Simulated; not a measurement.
# Sn2Ni2Co2Pr7, PBE: a self-consistent calculation at fixed positions

Program: an electronic-structure code (development build), plane waves with its own PAW datasets. The cell is a stack of two films. It was generated, and needn't be a real material.

## Input

Lengths are in Å, energies in eV and positions fractional. Keys for the starting density, mixing and convergence are left out.

```yaml
crystal:
  lattice:
    - [3.836811, 0.13083, -0.034723]
    - [2.031705, 3.406346, 0.014901]
    - [-0.218732, 0.234675, 24.809314]
  atoms:
    - { symbol: Sn, position: [0.757475, 0.707641, 0.215507] }
    - { symbol: Sn, position: [0.089924, 0.084638, 0.092637] }
    - { symbol: Ni, position: [0.769698, 0.748257, 0.100244] }
    - { symbol: Ni, position: [0.118305, 0.064856, 0.210649] }
    - { symbol: Co, position: [0.440029, 0.351828, 0.156667] }
    - { symbol: Co, position: [0.458318, 0.373393, 0.033275] }
    - { symbol: Pr, position: [0.815094, 0.146462, 0.318492] }
    - { symbol: Pr, position: [0.231664, 0.470319, 0.420151] }
    - { symbol: Pr, position: [0.504506, 0.849853, 0.52912] }
    - { symbol: Pr, position: [0.871678, 0.106353, 0.629316] }
    - { symbol: Pr, position: [0.231484, 0.438399, 0.730918] }
    - { symbol: Pr, position: [0.514179, 0.818178, 0.830987] }
    - { symbol: Pr, position: [0.830569, 0.123464, 0.924693] }
kpoints:
  mp_grid: { grid: [6, 5, 1], shift: [0.5, 0.0, 0.0] }
magnetization:
  spin_polarized: false
scf:
  occupations: { method: fermi_dirac }
  lower_state_search: "off"
hamiltonian:
  pseudopotentials: { kind: paw }
  xc: pbe
basis:
  ecutwfc: 420
```

## Result

- Free energy: -82513.0372 eV per cell, -6347.1567 eV per atom (its zero depends on the PAW datasets)
- Energy extrapolated to zero smearing: -82511.6381 eV per cell
- Valence electrons: 189
- k-points at the start of the run: 15
- Spin: not polarised

Electrons near each atom are the smooth valence density's integral over a sphere (radii in Å: Sn 1.40, Ni 1.38, Co 1.39, Pr 1.40). The spheres may overlap, only waves up to 11 Å⁻¹ are summed, and the values aren't ionic charges.

| Atom | Electrons |
|---|---|
| Sn 1 | 13.09 |
| Sn 2 | 12.94 |
| Ni 3 | 18.43 |
| Ni 4 | 18.60 |
| Co 5 | 16.90 |
| Co 6 | 16.37 |
| Pr 7 | 10.49 |
| Pr 8 | 10.51 |
| Pr 9 | 10.50 |
| Pr 10 | 10.54 |
| Pr 11 | 10.54 |
| Pr 12 | 10.59 |
| Pr 13 | 10.48 |

Long-wave Fourier components of the smooth valence density, as its integral over the cell times exp(-iG·r), in electrons:

| h k l | d, Å | Re | Im |
|---|---|---|---|
| 0 0 1 | 24.803 | 37.5 | -43.1 |
| 0 0 2 | 12.401 | -10.1 | -44.9 |
| 0 0 3 | 8.268 | -26.4 | -13.5 |
| 0 0 4 | 6.201 | -12.6 | 2.88 |
| 0 0 5 | 4.960 | 1.97 | -5.33 |
| 0 0 6 | 4.134 | -10.1 | -17.2 |
| 0 0 7 | 3.543 | -20.3 | -2.83 |
| 1 1 0 | 3.423 | 3.65 | 8.54 |
| 1 1 -1 | 3.394 | 4.42 | 5.18 |
| 1 1 1 | 3.388 | 0.77 | 6.93 |
| 0 1 0 | 3.335 | 8.84 | -13.6 |
| 0 1 1 | 3.314 | -7.61 | -10.6 |
| 1 1 -2 | 3.306 | 2.60 | 6.21 |
| 0 1 -1 | 3.296 | 4.20 | -3.21 |

This state isn't known to be the ground state.
